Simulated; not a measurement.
# Ti7O16, r2SCAN +U: a self-consistent calculation at fixed positions

Program: an electronic-structure code (development build), plane waves with its own PAW datasets. The cell is a crystal's, with a point defect. It was generated, and needn't be a real material.

## Input

Lengths are in Å, energies in eV and positions fractional. Keys for the starting density, mixing and convergence are left out.

```yaml
crystal:
  lattice:
    - [4.56851744, 4.56851744, 0.0]
    - [-4.56851744, 4.56851744, 0.0]
    - [0.0, 0.0, 5.89338749]
  atoms:
    - { symbol: Ti, position: [0.0, 0.0, 0.5] }
    - { symbol: Ti, position: [0.5, 0.5, 0.0] }
    - { symbol: Ti, position: [0.5, 0.5, 0.5] }
    - { symbol: Ti, position: [0.5, 0.0, 0.25] }
    - { symbol: Ti, position: [0.5, 0.0, 0.75] }
    - { symbol: Ti, position: [0.0, 0.5, 0.25] }
    - { symbol: Ti, position: [0.0, 0.5, 0.75] }
    - { symbol: O, position: [0.304729223, 0.0, 0.0], spin: 1.0 }
    - { symbol: O, position: [0.304, 0.0, 0.5] }
    - { symbol: O, position: [0.804, 0.5, 0.0] }
    - { symbol: O, position: [0.804, 0.5, 0.5] }
    - { symbol: O, position: [0.695270777, 0.0, 0.0] }
    - { symbol: O, position: [0.696, 0.0, 0.5] }
    - { symbol: O, position: [0.196, 0.5, 0.0] }
    - { symbol: O, position: [0.196, 0.5, 0.5] }
    - { symbol: O, position: [0.5, 0.696, 0.25] }
    - { symbol: O, position: [0.5, 0.696, 0.75] }
    - { symbol: O, position: [0.0, 0.19647532, 0.250606276], spin: 1.0 }
    - { symbol: O, position: [0.0, 0.19647532, 0.749393724], spin: 1.0 }
    - { symbol: O, position: [0.5, 0.304, 0.25] }
    - { symbol: O, position: [0.5, 0.304, 0.75] }
    - { symbol: O, position: [0.0, 0.80352468, 0.250606276], spin: 1.0 }
    - { symbol: O, position: [0.0, 0.80352468, 0.749393724] }
kpoints:
  mp_grid: { grid: [3, 3, 3], shift: [0.5, 0.5, 0.0] }
magnetization:
  spin_polarized: true
scf:
  occupations: { method: fermi_dirac }
hamiltonian:
  pseudopotentials: { kind: paw }
  xc: r2scan
  hubbard:
    projectors: all-electron-ortho-atomic
    sites: [{ species: O, l: p, u_eff: 5.59 }]
basis:
  ecutwfc: 500
```

## Result

- Free energy: -26613.7482 eV per cell, -1157.1195 eV per atom (its zero depends on the PAW datasets)
- Energy extrapolated to zero smearing: -26613.7066 eV per cell
- Valence electrons: 180
- k-points at the start of the run: 14
- Spin: collinear
- Total spin moment of the cell: about 4.0 μB

Electrons near each atom are the smooth valence density's integral over a sphere (radii in Å: Ti 1.40, O 0.95). The spheres may overlap, only waves up to 11 Å⁻¹ are summed, and the values aren't ionic charges. The spin moments are the program's own, from other spheres that don't overlap.

| Atom | Electrons | Spin moment, μB |
|---|---|---|
| Ti 1 | 11.84 | -0.23 |
| Ti 2 | 11.83 | -0.02 |
| Ti 3 | 11.84 | -0.02 |
| Ti 4 | 11.88 | -0.05 |
| Ti 5 | 11.88 | -0.05 |
| Ti 6 | 11.90 | -0.17 |
| Ti 7 | 11.90 | -0.17 |
| O 8 | 5.56 | 0.79 |
| O 9 | 5.89 | 0.06 |
| O 10 | 5.87 | 0.05 |
| O 11 | 5.89 | 0.04 |
| O 12 | 5.71 | 0.08 |
| O 13 | 5.88 | 0.06 |
| O 14 | 5.88 | 0.04 |
| O 15 | 5.88 | 0.06 |
| O 16 | 5.88 | 0.02 |
| O 17 | 5.88 | 0.02 |
| O 18 | 5.56 | 0.75 |
| O 19 | 5.56 | 0.75 |
| O 20 | 5.88 | 0.02 |
| O 21 | 5.88 | 0.02 |
| O 22 | 5.56 | 0.75 |
| O 23 | 5.56 | 0.75 |

Long-wave Fourier components of the smooth valence density, as its integral over the cell times exp(-iG·r), in electrons:

| h k l | d, Å | Re | Im |
|---|---|---|---|
| 0 1 0 | 6.461 | -10.4 | 0.00 |
| 1 0 0 | 6.461 | -10.4 | 0.19 |
| 0 0 1 | 5.893 | -10.0 | 0.00 |
| 1 1 0 | 4.569 | -9.23 | 0.18 |
| 1 -1 0 | 4.569 | -9.23 | 0.18 |
| 0 1 1 | 4.354 | -8.86 | 0.00 |
| 0 1 -1 | 4.354 | -8.86 | 0.00 |
| 1 0 1 | 4.354 | -8.77 | 0.22 |
| 1 0 -1 | 4.354 | -8.77 | 0.22 |
| 1 1 1 | 3.611 | -7.89 | 0.20 |
| 1 1 -1 | 3.611 | -7.89 | 0.20 |
| 1 -1 1 | 3.611 | -7.89 | 0.20 |
| 1 -1 -1 | 3.611 | -7.89 | 0.20 |
| 0 2 0 | 3.230 | 60.7 | 0.00 |

This state isn't known to be the ground state.
